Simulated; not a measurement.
# P2Lu2, a composed functional: a self-consistent calculation at fixed positions

Program: an electronic-structure code (development build), plane waves with its own PAW datasets. The cell is a known structure type with other elements put in, at an estimated volume. It was generated, and needn't be a real material.

## Input

Lengths are in Å, energies in eV and positions fractional. Keys for the starting density, mixing and convergence are left out.

```yaml
crystal:
  lattice:
    - [-2.407999, 3.185521, 3.58325]
    - [4.815998, 0.0, 0.0]
    - [2.407999, 3.185521, -3.58325]
  atoms:
    - { symbol: P, position: [0.1269, 0.0, 0.1269] }
    - { symbol: P, position: [0.8731, 0.0, 0.8731] }
    - { symbol: Lu, position: [0.736, 0.236, 0.264] }
    - { symbol: Lu, position: [0.264, 0.764, 0.736] }
kpoints:
  mp_grid: { grid: [4, 5, 4], shift: [0.0, 0.0, 0.0] }
magnetization:
  spin_polarized: false
scf:
  occupations: { method: fermi_dirac, width: 0.0141 }
  lower_state_search: "off"
hamiltonian:
  pseudopotentials: { kind: paw }
  xc:
    exchange: { pbe: { weight: 1.0, kappa: 0.929, mu: 0.1387 } }
    correlation: pbesol
basis:
  ecutwfc: 420
```

## Result

- Free energy: -30753.4989 eV per cell, -7688.3747 eV per atom (its zero depends on the PAW datasets)
- Energy extrapolated to zero smearing: -30753.4980 eV per cell
- Valence electrons: 60
- k-points at the start of the run: 27
- Spin: not polarised

Electrons near each atom are the smooth valence density's integral over a sphere (radii in Å: P 1.39, Lu 1.40). The spheres may overlap, only waves up to 11 Å⁻¹ are summed, and the values aren't ionic charges.

| Atom | Electrons |
|---|---|
| P 1 | 5.44 |
| P 2 | 5.44 |
| Lu 3 | 22.72 |
| Lu 4 | 22.72 |

Long-wave Fourier components of the smooth valence density, as its integral over the cell times exp(-iG·r), in electrons:

| h k l | d, Å | Re | Im |
|---|---|---|---|
| 0 0 1 | 4.761 | 0.97 | 0.00 |
| 1 0 0 | 4.761 | 0.97 | 0.00 |
| 0 1 0 | 3.997 | 9.16 | 0.00 |
| 1 -1 -1 | 3.997 | 9.16 | 0.00 |
| 0 1 1 | 3.842 | -34.9 | 0.00 |
| 1 -1 0 | 3.842 | -34.9 | 0.00 |
| 1 0 -1 | 3.583 | -31.8 | 0.00 |
| 1 0 1 | 3.186 | 35.1 | 0.00 |
| 0 1 -1 | 2.620 | 32.8 | 0.00 |
| 1 1 0 | 2.620 | 32.8 | 0.00 |
| 1 -1 -2 | 2.620 | 32.8 | 0.00 |
| 2 -1 -1 | 2.620 | 32.8 | 0.00 |
| 0 1 2 | 2.491 | 2.71 | 0.00 |
| 1 1 1 | 2.491 | 2.71 | 0.00 |

This state isn't known to be the ground state.
